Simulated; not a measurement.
# Mo2P8, a composed functional: a self-consistent calculation at fixed positions

Program: an electronic-structure code (development build), plane waves with its own PAW datasets. The cell is strained, with displaced atoms. It was generated, and needn't be a real material.

## Input

Lengths are in Å, energies in eV and positions fractional. Keys for the starting density, mixing and convergence are left out.

```yaml
crystal:
  lattice:
    - [5.214521, -0.00077, 0.007001]
    - [2.608067, -5.434416, -0.001499]
    - [2.006317, -0.005186, -5.330704]
  atoms:
    - { symbol: Mo, position: [0.067826, 0.876992, 0.74795] }
    - { symbol: Mo, position: [0.936372, 0.124872, 0.248246] }
    - { symbol: P, position: [0.368184, 0.821741, 0.328847] }
    - { symbol: P, position: [0.812131, 0.827129, 0.174814] }
    - { symbol: P, position: [0.627332, 0.184829, 0.673335] }
    - { symbol: P, position: [0.18676, 0.173613, 0.822522] }
    - { symbol: P, position: [0.517163, 0.548654, 0.808652] }
    - { symbol: P, position: [0.946845, 0.555535, 0.689809] }
    - { symbol: P, position: [0.50767, 0.435586, 0.188252] }
    - { symbol: P, position: [0.054583, 0.438139, 0.308521] }
kpoints:
  mp_grid: { grid: [4, 4, 4], shift: [0.0, 0.0, 0.0] }
magnetization:
  spin_polarized: false
scf:
  occupations: { method: tetrahedron }
  lower_state_search: "off"
hamiltonian:
  pseudopotentials: { kind: paw }
  xc: { exchange: { b88: 0.44, slater: 0.56 }, correlation: lda }
basis:
  ecutwfc: 420
```

## Result

- Free energy: -15819.4088 eV per cell, -1581.9409 eV per atom (its zero depends on the PAW datasets)
- Valence electrons: 68
- k-points at the start of the run: 36
- Spin: not polarised

Electrons near each atom are the smooth valence density's integral over a sphere (radii in Å: Mo 1.40, P 1.39). The spheres may overlap, only waves up to 11 Å⁻¹ are summed, and the values aren't ionic charges.

| Atom | Electrons |
|---|---|
| Mo 1 | 13.32 |
| Mo 2 | 13.41 |
| P 3 | 5.08 |
| P 4 | 5.10 |
| P 5 | 5.11 |
| P 6 | 5.17 |
| P 7 | 5.21 |
| P 8 | 5.16 |
| P 9 | 5.14 |
| P 10 | 5.09 |

Long-wave Fourier components of the smooth valence density, as its integral over the cell times exp(-iG·r), in electrons:

| h k l | d, Å | Re | Im |
|---|---|---|---|
| 0 1 0 | 5.434 | 9.37 | -0.64 |
| 0 0 1 | 5.333 | -0.14 | 0.06 |
| 1 0 0 | 4.455 | 17.1 | 0.16 |
| 1 1 0 | 4.453 | 17.6 | -0.67 |
| 1 1 1 | 4.132 | -4.75 | 0.11 |
| 1 0 1 | 4.129 | 5.97 | 0.20 |
| 0 1 1 | 3.810 | -8.54 | -0.35 |
| 0 1 -1 | 3.803 | 8.57 | -0.09 |
| 1 0 -1 | 2.982 | -6.49 | 0.35 |
| 1 1 -1 | 2.980 | 5.72 | -0.12 |
| 1 -1 0 | 2.910 | 6.18 | -0.45 |
| 1 2 0 | 2.909 | 6.77 | -0.20 |
| 1 2 1 | 2.815 | -19.4 | 0.14 |
| 1 -1 1 | 2.812 | 20.2 | 0.09 |

This state isn't known to be the ground state.
